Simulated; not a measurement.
# LaGe3Rh, a composed functional: a self-consistent calculation at fixed positions

Program: an electronic-structure code (development build), plane waves with its own PAW datasets. The cell is a known structure type with other elements put in, at an estimated volume. It was generated, and needn't be a real material.

## Input

Lengths are in Å, energies in eV and positions fractional. Keys for the starting density, mixing and convergence are left out.

```yaml
crystal:
  lattice:
    - [0.0, 4.37617, 0.0]
    - [4.37617, 0.0, 0.0]
    - [2.188085, 2.188085, -5.027788]
  atoms:
    - { symbol: La, position: [0.0, 0.0, 0.0] }
    - { symbol: Ge, position: [0.7615, 0.2615, 0.477] }
    - { symbol: Ge, position: [0.2615, 0.7615, 0.477] }
    - { symbol: Rh, position: [0.6553, 0.6553, 0.6894] }
    - { symbol: Ge, position: [0.4112, 0.4112, 0.1776] }
kpoints:
  mp_grid: { grid: [3, 3, 2], shift: [0, 0, 0] }
magnetization:
  spin_polarized: false
scf:
  occupations: { method: fermi_dirac }
hamiltonian:
  pseudopotentials: { kind: paw }
  xc: { exchange: pbe, correlation: pbe, exx: { coeff: 0.244 } }
basis:
  ecutwfc: 420
```

## Result

The hybrid ran on the mesh above. Its free energy and density were then corrected to a 5×5×4 mesh, by adding the change that a PBE run showed between the two meshes.

- Free energy: -25549.3080 eV per cell, -5109.8616 eV per atom (its zero depends on the PAW datasets)
- Valence electrons: 70
- k-points at the start of the run: 8
- Spin: not polarised

Electrons near each atom are the smooth valence density's integral over a sphere (radii in Å: La 1.40, Ge 1.40, Rh 1.40). The spheres may overlap, only waves up to 11 Å⁻¹ are summed, and the values aren't ionic charges.

| Atom | Electrons |
|---|---|
| La 1 | 8.17 |
| Ge 2 | 13.14 |
| Ge 3 | 13.14 |
| Rh 4 | 16.61 |
| Ge 5 | 13.14 |

Long-wave Fourier components of the smooth valence density, as its integral over the cell times exp(-iG·r), in electrons:

| h k l | d, Å | Re | Im |
|---|---|---|---|
| 0 0 1 | 5.028 | -16.5 | -0.94 |
| 0 1 0 | 4.013 | -10.9 | 4.97 |
| 0 1 1 | 4.013 | -10.9 | -4.96 |
| 1 0 0 | 4.013 | -10.9 | 4.97 |
| 1 0 1 | 4.013 | -10.9 | -4.96 |
| 1 1 1 | 3.094 | 5.31 | 0.00 |
| 1 -1 0 | 3.094 | 5.30 | 0.00 |
| 0 1 2 | 2.661 | 13.4 | 6.92 |
| 0 1 -1 | 2.661 | 13.4 | -6.92 |
| 1 0 2 | 2.661 | 13.4 | 6.92 |
| 1 0 -1 | 2.661 | 13.4 | -6.92 |
| 1 1 0 | 2.635 | 21.1 | -3.35 |
| 1 1 2 | 2.635 | 21.1 | 3.35 |
| 1 -1 1 | 2.635 | 21.1 | 3.35 |

This state isn't known to be the ground state.
